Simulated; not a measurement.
# Br5SbTeCs2, a composed functional: a self-consistent calculation at fixed positions

Program: an electronic-structure code (development build), plane waves with its own PAW datasets. The cell is a crystal's, with a point defect. It was generated, and needn't be a real material.

## Input

Lengths are in Å, energies in eV and positions fractional. Keys for the starting density, mixing and convergence are left out.

```yaml
crystal:
  lattice:
    - [0.114842, 5.43755, 5.226243]
    - [5.652911, 0.090028, 5.251057]
    - [5.775009, 5.584462, -0.032069]
  atoms:
    - { symbol: Br, position: [0.759878, 0.255762, 0.241721] }
    - { symbol: Sb, position: [0.235332, 0.746051, 0.261916] }
    - { symbol: Br, position: [0.247578, 0.751686, 0.749156] }
    - { symbol: Br, position: [0.743621, 0.252184, 0.753976] }
    - { symbol: Br, position: [0.238537, 0.256528, 0.750601] }
    - { symbol: Br, position: [0.744523, 0.756082, 0.246982] }
    - { symbol: Te, position: [0.996254, 0.994335, 0.007969] }
    - { symbol: Cs, position: [0.243275, 0.248422, 0.256378] }
    - { symbol: Cs, position: [0.741522, 0.751418, 0.762432] }
kpoints:
  mp_grid: { grid: [3, 3, 3], shift: [0.5, 0.5, 0.5] }
magnetization:
  spin_polarized: false
scf:
  occupations: { method: fermi_dirac, width: 0.1215 }
  lower_state_search: "off"
hamiltonian:
  pseudopotentials: { kind: paw }
  xc: { exchange: { rpbe: 0.25, pbe: 0.75 }, correlation: pbesol }
total_charge: 1
basis:
  ecutwfc: 420
```

## Result

- Free energy: -38823.7973 eV per cell, -4313.7553 eV per atom (its zero depends on the PAW datasets)
- Energy extrapolated to zero smearing: -38823.6409 eV per cell
- Valence electrons: 83
- k-points at the start of the run: 14
- Spin: not polarised

Electrons near each atom are the smooth valence density's integral over a sphere (radii in Å: Br 1.40, Sb 1.40, Te 1.40, Cs 1.40). The spheres may overlap, only waves up to 11 Å⁻¹ are summed, and the values aren't ionic charges.

| Atom | Electrons |
|---|---|
| Br 1 | 5.97 |
| Sb 2 | 12.89 |
| Br 3 | 5.97 |
| Br 4 | 5.99 |
| Br 5 | 6.00 |
| Br 6 | 6.03 |
| Te 7 | 13.93 |
| Cs 8 | 6.67 |
| Cs 9 | 6.67 |

Long-wave Fourier components of the smooth valence density, as its integral over the cell times exp(-iG·r), in electrons:

| h k l | d, Å | Re | Im |
|---|---|---|---|
| 0 0 1 | 6.406 | 13.5 | -7.66 |
| 1 1 1 | 6.354 | 13.7 | -6.91 |
| 0 1 0 | 6.228 | 13.2 | 7.50 |
| 1 0 0 | 6.188 | 15.1 | -6.69 |
| 0 1 1 | 5.653 | 18.4 | -0.69 |
| 1 0 1 | 5.462 | 4.48 | 0.16 |
| 1 1 0 | 5.255 | 18.1 | 1.11 |
| 1 1 2 | 4.014 | 5.48 | -0.55 |
| 1 0 -1 | 3.850 | 18.0 | 3.83 |
| 1 -1 0 | 3.847 | 5.21 | 0.06 |
| 1 2 1 | 3.847 | 18.1 | 1.55 |
| 0 1 -1 | 3.807 | 5.16 | 0.40 |
| 2 1 1 | 3.767 | 5.21 | -1.84 |
| 0 1 2 | 3.419 | 8.81 | -6.82 |

This state isn't known to be the ground state.
